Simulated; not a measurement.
# O7As2Mg2, PBE: a self-consistent calculation at fixed positions

Program: an electronic-structure code (development build), plane waves with its own PAW datasets. The cell matches entry 1528705 of the Crystallography Open Database, at 1.030 times its volume per atom.

## Input

Lengths are in Å, energies in eV and positions fractional. Keys for the starting density, mixing and convergence are left out.

```yaml
crystal:
  lattice:
    - [3.324392, 4.295352, 0.0]
    - [3.324392, -4.295352, 0.0]
    - [1.153348, 0.0, -4.667458]
  atoms:
    - { symbol: O, position: [0.395, 0.065, 0.292] }
    - { symbol: O, position: [0.935, 0.605, 0.708] }
    - { symbol: O, position: [0.605, 0.935, 0.708] }
    - { symbol: O, position: [0.065, 0.395, 0.292] }
    - { symbol: As, position: [0.23, 0.23, 0.108] }
    - { symbol: As, position: [0.77, 0.77, 0.892] }
    - { symbol: O, position: [0.406, 0.406, 0.761] }
    - { symbol: O, position: [0.594, 0.594, 0.239] }
    - { symbol: O, position: [0.0, 0.0, 0.0] }
    - { symbol: Mg, position: [0.303, 0.697, 0.5] }
    - { symbol: Mg, position: [0.697, 0.303, 0.5] }
kpoints:
  mp_grid: { grid: [4, 4, 4], shift: [0.0, 0.0, 0.0] }
magnetization:
  spin_polarized: false
scf:
  occupations: { method: fermi_dirac }
  lower_state_search: "off"
hamiltonian:
  pseudopotentials: { kind: paw }
  xc: pbe
basis:
  ecutwfc: 420
```

## Result

- Free energy: -17534.5264 eV per cell, -1594.0479 eV per atom (its zero depends on the PAW datasets)
- Energy extrapolated to zero smearing: -17534.5264 eV per cell
- Valence electrons: 92
- k-points at the start of the run: 24
- Spin: not polarised

Electrons near each atom are the smooth valence density's integral over a sphere (radii in Å: O 0.95, As 1.40, Mg 1.40). The spheres may overlap, only waves up to 11 Å⁻¹ are summed, and the values aren't ionic charges.

| Atom | Electrons |
|---|---|
| O 1 | 5.82 |
| O 2 | 5.82 |
| O 3 | 5.82 |
| O 4 | 5.82 |
| As 5 | 16.43 |
| As 6 | 16.43 |
| O 7 | 5.74 |
| O 8 | 5.74 |
| O 9 | 5.91 |
| Mg 10 | 9.45 |
| Mg 11 | 9.45 |

Long-wave Fourier components of the smooth valence density, as its integral over the cell times exp(-iG·r), in electrons:

| h k l | d, Å | Re | Im |
|---|---|---|---|
| 0 1 0 | 5.160 | -4.73 | 0.00 |
| 1 0 0 | 5.160 | -4.73 | 0.00 |
| 0 0 1 | 4.668 | 2.74 | 0.00 |
| 1 -1 0 | 4.295 | 16.3 | 0.00 |
| 0 1 1 | 3.848 | -6.73 | 0.00 |
| 1 0 1 | 3.848 | -6.73 | 0.00 |
| 1 1 0 | 3.227 | -15.3 | 0.00 |
| 0 1 -1 | 3.172 | 26.9 | 0.00 |
| 1 0 -1 | 3.172 | 26.9 | 0.00 |
| 1 -1 1 | 3.161 | 34.6 | 0.00 |
| 1 -1 -1 | 3.161 | 34.6 | 0.00 |
| 1 1 1 | 3.014 | -35.4 | 0.00 |
| 1 -2 0 | 2.618 | 8.70 | 0.00 |
| 2 -1 0 | 2.618 | 8.70 | 0.00 |

This state isn't known to be the ground state.
